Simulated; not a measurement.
# V2O6La2, r2SCAN: a self-consistent calculation at fixed positions

Program: an electronic-structure code (development build), plane waves with its own PAW datasets. The cell is a known structure type with other elements put in, at an estimated volume. It was generated, and needn't be a real material.

## Input

Lengths are in Å, energies in eV and positions fractional. Keys for the starting density, mixing and convergence are left out.

```yaml
crystal:
  lattice:
    - [0.0, 4.06699009, 4.06699009]
    - [4.06699009, 0.0, 4.06699009]
    - [4.06699009, 4.06699009, 0.0]
  atoms:
    - { symbol: V, position: [0.0, 0.0, 0.0], spin: 2.0 }
    - { symbol: V, position: [0.5, 0.5, 0.5], spin: -2.0 }
    - { symbol: O, position: [0.75, 0.25, 0.25] }
    - { symbol: O, position: [0.25, 0.75, 0.75] }
    - { symbol: O, position: [0.25, 0.75, 0.25] }
    - { symbol: O, position: [0.75, 0.25, 0.75] }
    - { symbol: O, position: [0.25, 0.25, 0.75] }
    - { symbol: O, position: [0.75, 0.75, 0.25] }
    - { symbol: La, position: [0.25, 0.25, 0.25] }
    - { symbol: La, position: [0.75, 0.75, 0.75] }
kpoints:
  mp_grid: { grid: [4, 4, 4], shift: [0.0, 0.0, 0.0] }
magnetization:
  spin_polarized: true
scf:
  occupations: { method: fermi_dirac, width: 0.0303 }
hamiltonian:
  pseudopotentials: { kind: paw }
  xc: r2scan
basis:
  ecutwfc: 500
```

## Result

- Free energy: -21790.6269 eV per cell, -2179.0627 eV per atom (its zero depends on the PAW datasets)
- Energy extrapolated to zero smearing: -21790.6260 eV per cell
- Valence electrons: 84
- k-points at the start of the run: 36 (the crystal's symmetry wasn't imposed)
- Spin: collinear
- Total spin moment of the cell: about 0.0 μB

Electrons near each atom are the smooth valence density's integral over a sphere (radii in Å: V 1.40, O 0.95, La 1.40). The spheres may overlap, only waves up to 11 Å⁻¹ are summed, and the values aren't ionic charges. The spin moments are the program's own, from other spheres that don't overlap.

| Atom | Electrons | Spin moment, μB |
|---|---|---|
| V 1 | 12.66 | 1.44 |
| V 2 | 12.66 | -1.44 |
| O 3 | 5.70 | 0.00 |
| O 4 | 5.70 | 0.00 |
| O 5 | 5.70 | 0.00 |
| O 6 | 5.70 | 0.00 |
| O 7 | 5.70 | 0.00 |
| O 8 | 5.70 | 0.00 |
| La 9 | 7.97 | 0.00 |
| La 10 | 7.97 | 0.00 |

Long-wave Fourier components of the smooth valence density, as the integral over the cell of the density times exp(-iG·r), in electrons:

| h k l | d, Å | Re | Im |
|---|---|---|---|
| 0 1 1 | 4.067 | 18.3 | 0.00 |
| 1 0 1 | 4.067 | 18.3 | 0.00 |
| 1 1 0 | 4.067 | 18.3 | 0.00 |
| 0 1 -1 | 2.876 | 14.6 | 0.00 |
| 1 0 -1 | 2.876 | 14.5 | 0.00 |
| 1 1 2 | 2.876 | 14.5 | 0.00 |
| 1 -1 0 | 2.876 | 14.5 | 0.00 |
| 1 2 1 | 2.876 | 14.5 | 0.00 |
| 2 1 1 | 2.876 | 14.4 | 0.00 |
| 0 1 2 | 2.453 | -0.10 | 0.00 |
| 0 2 1 | 2.453 | 0.10 | 0.00 |
| 1 0 2 | 2.453 | -0.06 | 0.00 |
| 1 1 -1 | 2.453 | -0.06 | 0.00 |
| 1 2 0 | 2.453 | 0.06 | 0.00 |

This state isn't known to be the ground state.
